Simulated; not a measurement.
# Br6Ti2RbCs, r2SCAN: a self-consistent calculation at fixed positions

Program: an electronic-structure code (development build), plane waves with its own PAW datasets. The cell is a crystal's, with a point defect. It was generated, and needn't be a real material.

## Input

Lengths are in Å, energies in eV and positions fractional. Keys for the starting density, mixing and convergence are left out.

```yaml
crystal:
  lattice:
    - [3.826587, 6.709354, 0.013171]
    - [-3.742677, 6.660909, 0.096963]
    - [-0.069575, 0.052797, 6.449704]
  atoms:
    - { symbol: Br, position: [0.152628, 0.211022, 0.272855] }
    - { symbol: Br, position: [0.895905, 0.304304, 0.719619] }
    - { symbol: Br, position: [0.676121, 0.166833, 0.280378] }
    - { symbol: Br, position: [0.837222, 0.819719, 0.700722] }
    - { symbol: Br, position: [0.191369, 0.659217, 0.247309] }
    - { symbol: Br, position: [0.318227, 0.836066, 0.766361] }
    - { symbol: Ti, position: [0.024016, 0.946812, 0.035424] }
    - { symbol: Ti, position: [0.992955, 0.023587, 0.507818] }
    - { symbol: Rb, position: [0.370622, 0.299495, 0.762042] }
    - { symbol: Cs, position: [0.618816, 0.718726, 0.275108] }
kpoints:
  mp_grid: { grid: [3, 3, 3], shift: [0.5, 0.0, 0.5] }
magnetization:
  spin_polarized: false
scf:
  occupations: { method: cold, width: 0.022 }
  lower_state_search: "off"
hamiltonian:
  pseudopotentials: { kind: paw }
  xc: r2scan
total_charge: 1
basis:
  ecutwfc: 500
```

## Result

- Free energy: -30749.3938 eV per cell, -3074.9394 eV per atom (its zero depends on the PAW datasets)
- Energy extrapolated to zero smearing: -30749.3930 eV per cell
- Valence electrons: 83
- k-points at the start of the run: 14
- Spin: not polarised

Electrons near each atom are the smooth valence density's integral over a sphere (radii in Å: Br 1.40, Ti 1.40, Rb 1.40, Cs 1.40). The spheres may overlap, only waves up to 11 Å⁻¹ are summed, and the values aren't ionic charges.

| Atom | Electrons |
|---|---|
| Br 1 | 6.06 |
| Br 2 | 6.16 |
| Br 3 | 6.11 |
| Br 4 | 6.07 |
| Br 5 | 6.18 |
| Br 6 | 6.12 |
| Ti 7 | 10.63 |
| Ti 8 | 10.73 |
| Rb 9 | 7.42 |
| Cs 10 | 6.66 |

Long-wave Fourier components of the smooth valence density, as its integral over the cell times exp(-iG·r), in electrons:

| h k l | d, Å | Re | Im |
|---|---|---|---|
| 1 1 0 | 6.684 | 18.3 | 0.94 |
| 1 0 0 | 6.622 | 18.9 | -3.53 |
| 0 1 0 | 6.549 | 21.3 | 0.58 |
| 0 0 1 | 6.448 | -4.93 | -1.54 |
| 1 1 1 | 4.680 | 0.04 | 0.36 |
| 0 1 1 | 4.659 | 1.84 | 4.16 |
| 1 0 -1 | 4.645 | -2.81 | -5.28 |
| 1 1 -1 | 4.603 | 1.41 | 5.21 |
| 1 0 1 | 4.595 | -0.64 | -5.46 |
| 0 1 -1 | 4.534 | -4.52 | 5.02 |
| 2 1 0 | 3.862 | 17.4 | -3.73 |
| 1 2 0 | 3.818 | 17.1 | 3.23 |
| 1 -1 0 | 3.784 | 16.4 | 1.71 |
| 2 2 0 | 3.342 | 2.64 | 1.87 |

This state isn't known to be the ground state.
